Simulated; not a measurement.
# NLi3, PBE: a self-consistent calculation at fixed positions

Program: an electronic-structure code (development build), plane waves with its own PAW datasets. The cell matches entry 1544904 of the Crystallography Open Database, at 1.009 times its volume per atom.

## Input

Lengths are in Å, energies in eV and positions fractional. Keys for the starting density, mixing and convergence are left out.

```yaml
crystal:
  lattice:
    - [1.831605, 3.172428, 0.0]
    - [-1.831605, 3.172428, 0.0]
    - [0.0, 0.0, 3.877866]
  atoms:
    - { symbol: "N", position: [0.0, 0.0, 0.0] }
    - { symbol: Li, position: [0.0, 0.0, 0.5] }
    - { symbol: Li, position: [0.33333, 0.33334, 0.0] }
    - { symbol: Li, position: [0.66667, 0.66666, 0.0] }
kpoints:
  mp_grid: { grid: [6, 6, 5], shift: [0.0, 0.0, 0.5] }
magnetization:
  spin_polarized: false
scf:
  occupations: { method: fermi_dirac }
  lower_state_search: "off"
hamiltonian:
  pseudopotentials: { kind: paw }
  xc: pbe
basis:
  ecutwfc: 420
```

## Result

- Free energy: -999.5839 eV per cell, -249.8960 eV per atom (its zero depends on the PAW datasets)
- Energy extrapolated to zero smearing: -999.5838 eV per cell
- Valence electrons: 14
- k-points at the start of the run: 21
- Spin: not polarised

Electrons near each atom are the smooth valence density's integral over a sphere (radii in Å: N 1.02, Li 1.40). The spheres may overlap, only waves up to 11 Å⁻¹ are summed, and the values aren't ionic charges.

| Atom | Electrons |
|---|---|
| N 1 | 4.75 |
| Li 2 | 3.32 |
| Li 3 | 3.28 |
| Li 4 | 3.28 |

Long-wave Fourier components of the smooth valence density, as its integral over the cell times exp(-iG·r), in electrons:

| h k l | d, Å | Re | Im |
|---|---|---|---|
| 0 0 1 | 3.878 | 6.50 | 0.00 |
| 0 1 0 | 3.172 | 3.78 | 0.00 |
| 1 0 0 | 3.172 | 3.78 | 0.00 |
| 1 1 0 | 3.172 | 3.78 | 0.00 |
| 0 1 1 | 2.455 | -0.58 | 0.00 |
| 0 1 -1 | 2.455 | -0.58 | 0.00 |
| 1 0 1 | 2.455 | -0.58 | 0.00 |
| 1 0 -1 | 2.455 | -0.58 | 0.00 |
| 1 1 1 | 2.455 | -0.58 | 0.00 |
| 1 1 -1 | 2.455 | -0.58 | 0.00 |
| 0 0 2 | 1.939 | 6.26 | 0.00 |
| 1 2 0 | 1.832 | 5.85 | 0.00 |
| 1 -1 0 | 1.832 | 5.85 | 0.00 |
| 2 1 0 | 1.832 | 5.85 | 0.00 |

This state isn't known to be the ground state.
